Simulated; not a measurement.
# Br6Al2, PBEsol with spin-orbit coupling: a self-consistent calculation at fixed positions

Program: an electronic-structure code (development build), plane waves with its own PAW datasets. The cell is a known structure type with other elements put in, at an estimated volume. It was generated, and needn't be a real material.

## Input

Lengths are in Å, energies in eV and positions fractional. Keys for the starting density, mixing and convergence are left out.

```yaml
crystal:
  lattice:
    - [3.085982, 5.3402, 0.0]
    - [3.085982, -5.3402, 0.0]
    - [2.009311, 0.0, -6.093432]
  atoms:
    - { symbol: Br, position: [0.42689, 0.06951, 0.2248] }
    - { symbol: Br, position: [0.93049, 0.57311, 0.7752] }
    - { symbol: Br, position: [0.57311, 0.93049, 0.7752] }
    - { symbol: Br, position: [0.06951, 0.42689, 0.2248] }
    - { symbol: Br, position: [0.2147, 0.2147, 0.7737] }
    - { symbol: Br, position: [0.7853, 0.7853, 0.2263] }
    - { symbol: Al, position: [0.1662, 0.8338, 0.0] }
    - { symbol: Al, position: [0.8338, 0.1662, 0.0] }
kpoints:
  mp_grid: { grid: [4, 4, 3], shift: [0.5, 0.5, 0.5] }
magnetization:
  noncollinear: true
  spin_orbit: true
scf:
  occupations: { method: fermi_dirac, width: 0.0104 }
hamiltonian:
  pseudopotentials: { kind: paw_fr }
  xc: pbesol
basis:
  ecutwfc: 420
```

## Result

- Free energy: -17478.5101 eV per cell, -2184.8138 eV per atom (its zero depends on the PAW datasets)
- Energy extrapolated to zero smearing: -17478.5101 eV per cell
- Valence electrons: 48
- k-points at the start of the run: 16
- Spin: spinor wavefunctions, with every site's spin moment under 0.01 μB

Electrons near each atom are the smooth valence density's integral over a sphere (radii in Å: Br 1.40, Al 1.40). The spheres may overlap, only waves up to 11 Å⁻¹ are summed, and the values aren't ionic charges.

| Atom | Electrons |
|---|---|
| Br 1 | 6.20 |
| Br 2 | 6.20 |
| Br 3 | 6.20 |
| Br 4 | 6.20 |
| Br 5 | 6.20 |
| Br 6 | 6.20 |
| Al 7 | 2.52 |
| Al 8 | 2.52 |

Long-wave Fourier components of the smooth valence density, as the integral over the cell of the density times exp(-iG·r), in electrons:

| h k l | d, Å | Re | Im |
|---|---|---|---|
| 0 0 1 | 6.093 | 9.08 | 0.00 |
| 1 -1 0 | 5.340 | -4.24 | 0.00 |
| 0 1 0 | 5.138 | 3.93 | 0.00 |
| 1 0 0 | 5.138 | 3.93 | 0.00 |
| 0 1 1 | 4.599 | 2.69 | 0.00 |
| 1 0 1 | 4.599 | 2.69 | 0.00 |
| 1 -1 1 | 4.016 | -1.42 | 0.00 |
| 1 -1 -1 | 4.016 | -1.42 | 0.00 |
| 0 1 -1 | 3.485 | 0.17 | 0.00 |
| 1 0 -1 | 3.485 | 0.17 | 0.00 |
| 0 0 2 | 3.047 | -15.7 | 0.00 |
| 1 -2 0 | 3.043 | 0.27 | 0.00 |
| 2 -1 0 | 3.043 | 0.27 | 0.00 |
| 1 1 1 | 3.039 | 0.48 | 0.00 |

This state isn't known to be the ground state.
